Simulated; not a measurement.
# Pt2Ga4, PBEsol: a self-consistent calculation at fixed positions

Program: an electronic-structure code (development build), plane waves with its own PAW datasets. The cell is a slab in vacuum. It was generated, and needn't be a real material.

## Input

Lengths are in Å, energies in eV and positions fractional. Keys for the starting density, mixing and convergence are left out.

```yaml
crystal:
  lattice:
    - [4.337191, 0.0, 0.0]
    - [-2.132437, -3.544621, 0.0]
    - [0.0, 0.0, 22.19483961]
  atoms:
    - { symbol: Pt, position: [0.166327, 0.780644, 0.41929743] }
    - { symbol: Pt, position: [0.542723, 0.428015, 0.58036692] }
    - { symbol: Ga, position: [0.510033, 0.480814, 0.45990532] }
    - { symbol: Ga, position: [0.874362, 0.093346, 0.6170281] }
    - { symbol: Ga, position: [0.810047, 0.150246, 0.38297191] }
    - { symbol: Ga, position: [0.191028, 0.765889, 0.54177699] }
kpoints:
  mp_grid: { grid: [5, 5, 1], shift: [0.0, 0.0, 0.0] }
magnetization:
  spin_polarized: false
scf:
  occupations: { method: fermi_dirac, width: 0.0204 }
  lower_state_search: "off"
hamiltonian:
  pseudopotentials: { kind: paw }
  xc: pbesol
efield:
  axis: 3
  dipole_correction: true
basis:
  ecutwfc: 420
```

## Result

- Free energy: -39741.7036 eV per cell, -6623.6173 eV per atom (its zero depends on the PAW datasets)
- Energy extrapolated to zero smearing: -39741.7006 eV per cell
- Valence electrons: 88
- k-points at the start of the run: 13
- Spin: not polarised

Electrons near each atom are the smooth valence density's integral over a sphere (radii in Å: Pt 1.40, Ga 1.40). The spheres may overlap, only waves up to 11 Å⁻¹ are summed, and the values aren't ionic charges.

| Atom | Electrons |
|---|---|
| Pt 1 | 17.16 |
| Pt 2 | 17.17 |
| Ga 3 | 12.09 |
| Ga 4 | 11.98 |
| Ga 5 | 12.04 |
| Ga 6 | 12.11 |

Long-wave Fourier components of the smooth valence density, as its integral over the cell times exp(-iG·r), in electrons:

| h k l | d, Å | Re | Im |
|---|---|---|---|
| 0 0 1 | 22.195 | -75.2 | 0.10 |
| 0 0 2 | 11.097 | 42.7 | -0.19 |
| 0 0 3 | 7.398 | -4.72 | 0.27 |
| 0 0 4 | 5.549 | -24.1 | -0.31 |
| 0 0 5 | 4.439 | 35.7 | 0.29 |
| 1 0 0 | 3.716 | -1.63 | -0.08 |
| 0 0 6 | 3.699 | -30.9 | -0.18 |
| 1 -1 0 | 3.683 | -2.54 | -5.08 |
| 1 0 1 | 3.666 | 0.45 | -0.43 |
| 1 0 -1 | 3.666 | 6.38 | 6.36 |
| 1 -1 1 | 3.633 | 1.47 | 16.6 |
| 1 -1 -1 | 3.633 | 1.82 | -2.02 |
| 0 1 0 | 3.545 | -3.76 | 2.07 |
| 1 0 2 | 3.524 | -2.60 | -4.00 |

This state isn't known to be the ground state.
